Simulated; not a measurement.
# Rb2SnNaF6, a composed functional: a self-consistent calculation at fixed positions

Program: an electronic-structure code (development build), plane waves with its own PAW datasets. The cell is a known structure type with other elements put in, then strained and with its atoms displaced. It was generated, and needn't be a real material.

## Input

Lengths are in Å, energies in eV and positions fractional. Keys for the starting density, mixing and convergence are left out.

```yaml
crystal:
  lattice:
    - [0.094167, 4.105976, 4.351513]
    - [4.428138, -0.053393, 4.499073]
    - [4.358312, 4.18371, 0.016433]
  atoms:
    - { symbol: Rb, position: [0.257788, 0.23583, 0.260962] }
    - { symbol: Rb, position: [0.749066, 0.747896, 0.760387] }
    - { symbol: Sn, position: [0.003704, 0.989054, 0.001515] }
    - { symbol: Na, position: [0.483973, 0.509953, 0.498608] }
    - { symbol: F, position: [0.767857, 0.242208, 0.231741] }
    - { symbol: F, position: [0.232171, 0.769137, 0.227445] }
    - { symbol: F, position: [0.210698, 0.775122, 0.779221] }
    - { symbol: F, position: [0.76508, 0.23784, 0.764011] }
    - { symbol: F, position: [0.239009, 0.212163, 0.777866] }
    - { symbol: F, position: [0.786802, 0.767968, 0.22594] }
kpoints:
  mp_grid: { grid: [4, 4, 4], shift: [0.0, 0.5, 0.5] }
magnetization:
  spin_polarized: false
scf:
  occupations: { method: fermi_dirac }
  lower_state_search: "off"
hamiltonian:
  pseudopotentials: { kind: paw }
  xc:
    exchange: { pbe: { weight: 1.0, kappa: 1.172, mu: 0.1826 } }
    correlation: lyp
basis:
  ecutwfc: 420
```

## Result

- Free energy: -18822.6787 eV per cell, -1882.2679 eV per atom (its zero depends on the PAW datasets)
- Energy extrapolated to zero smearing: -18822.6454 eV per cell
- Valence electrons: 83
- k-points at the start of the run: 32
- Spin: not polarised

Electrons near each atom are the smooth valence density's integral over a sphere (radii in Å: Rb 1.40, Sn 1.40, Na 1.40, F 0.96). The spheres may overlap, only waves up to 11 Å⁻¹ are summed, and the values aren't ionic charges.

| Atom | Electrons |
|---|---|
| Rb 1 | 7.46 |
| Rb 2 | 7.46 |
| Sn 3 | 13.22 |
| Na 4 | 8.41 |
| F 5 | 6.72 |
| F 6 | 6.79 |
| F 7 | 6.79 |
| F 8 | 6.75 |
| F 9 | 6.74 |
| F 10 | 6.77 |

Long-wave Fourier components of the smooth valence density, as its integral over the cell times exp(-iG·r), in electrons:

| h k l | d, Å | Re | Im |
|---|---|---|---|
| 0 1 0 | 5.075 | 8.53 | 1.19 |
| 1 1 1 | 4.992 | 7.60 | -0.08 |
| 0 0 1 | 4.974 | 8.61 | -0.23 |
| 1 0 0 | 4.853 | 8.28 | -0.93 |
| 1 1 0 | 4.413 | 19.2 | 0.61 |
| 0 1 1 | 4.344 | 18.9 | 2.16 |
| 1 0 1 | 4.170 | 18.7 | 0.32 |
| 1 2 1 | 3.156 | 13.5 | 1.28 |
| 0 1 -1 | 3.079 | 13.2 | 0.69 |
| 1 0 -1 | 3.039 | 13.4 | 0.36 |
| 1 1 2 | 3.018 | 12.7 | -0.60 |
| 1 -1 0 | 2.998 | 12.5 | -3.45 |
| 2 1 1 | 2.986 | 12.7 | 2.03 |
| 1 2 0 | 2.693 | -3.09 | 0.70 |

This state isn't known to be the ground state.
